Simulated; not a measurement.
# AlH3, a composed functional: a self-consistent calculation at fixed positions

Program: an electronic-structure code (development build), plane waves with its own PAW datasets. The system is an isolated atom, molecule or cluster in a periodic box.

## Input

Lengths are in Å, energies in eV and positions fractional. Keys for the starting density, mixing and convergence are left out.

```yaml
crystal:
  lattice:
    - [11.653174, 0.0, 0.0]
    - [0.0, 10.443123, 0.0]
    - [0.0, 0.0, 11.446616]
  atoms:
    - { symbol: Al, position: [0.495873931, 0.488267405, 0.527654281] }
    - { symbol: H, position: [0.512674938, 0.436556086, 0.398284434] }
    - { symbol: H, position: [0.39122468, 0.498129813, 0.601715566] }
    - { symbol: H, position: [0.60877532, 0.563443914, 0.581884447] }
kpoints:
  mp_grid: { grid: [1, 1, 1], shift: [0, 0, 0] }
magnetization:
  spin_polarized: false
scf:
  occupations: { method: gaussian, width: 0.0478 }
hamiltonian:
  pseudopotentials: { kind: paw }
  xc: { preset: r2scan0, exx: 0.376 }
basis:
  ecutwfc: 500
```

## Result

- Free energy: -586.4463 eV per cell, -146.6116 eV per atom (its zero depends on the PAW datasets)
- Valence electrons: 6
- k-points at the start of the run: 1
- Spin: not polarised

Electrons near each atom are the smooth valence density's integral over a sphere (radii in Å: Al 1.40, H 0.66). The spheres may overlap, only waves up to 11 Å⁻¹ are summed, and the values aren't ionic charges.

| Atom | Electrons |
|---|---|
| Al 1 | 2.31 |
| H 2 | 0.69 |
| H 3 | 0.73 |
| H 4 | 0.67 |

Long-wave Fourier components of the smooth valence density, as its integral over the cell times exp(-iG·r), in electrons:

| h k l | d, Å | Re | Im |
|---|---|---|---|
| 1 0 0 | 11.653 | -5.10 | 0.06 |
| 0 0 1 | 11.447 | -4.99 | 0.94 |
| 0 1 0 | 10.443 | -5.43 | -0.14 |
| 1 0 1 | 8.166 | 4.39 | -0.71 |
| 1 0 -1 | 8.166 | 4.10 | 0.52 |
| 1 1 0 | 7.777 | 4.32 | 0.22 |
| 1 -1 0 | 7.777 | 4.91 | -0.22 |
| 0 1 1 | 7.715 | 4.01 | -0.80 |
| 0 1 -1 | 7.715 | 5.02 | 1.00 |
| 1 1 1 | 6.433 | -3.30 | 0.30 |
| 1 1 -1 | 6.433 | -3.87 | -0.56 |
| 1 -1 1 | 6.433 | -4.69 | 0.96 |
| 1 -1 -1 | 6.433 | -3.49 | -0.55 |
| 2 0 0 | 5.827 | 2.99 | -0.12 |

This state isn't known to be the ground state.
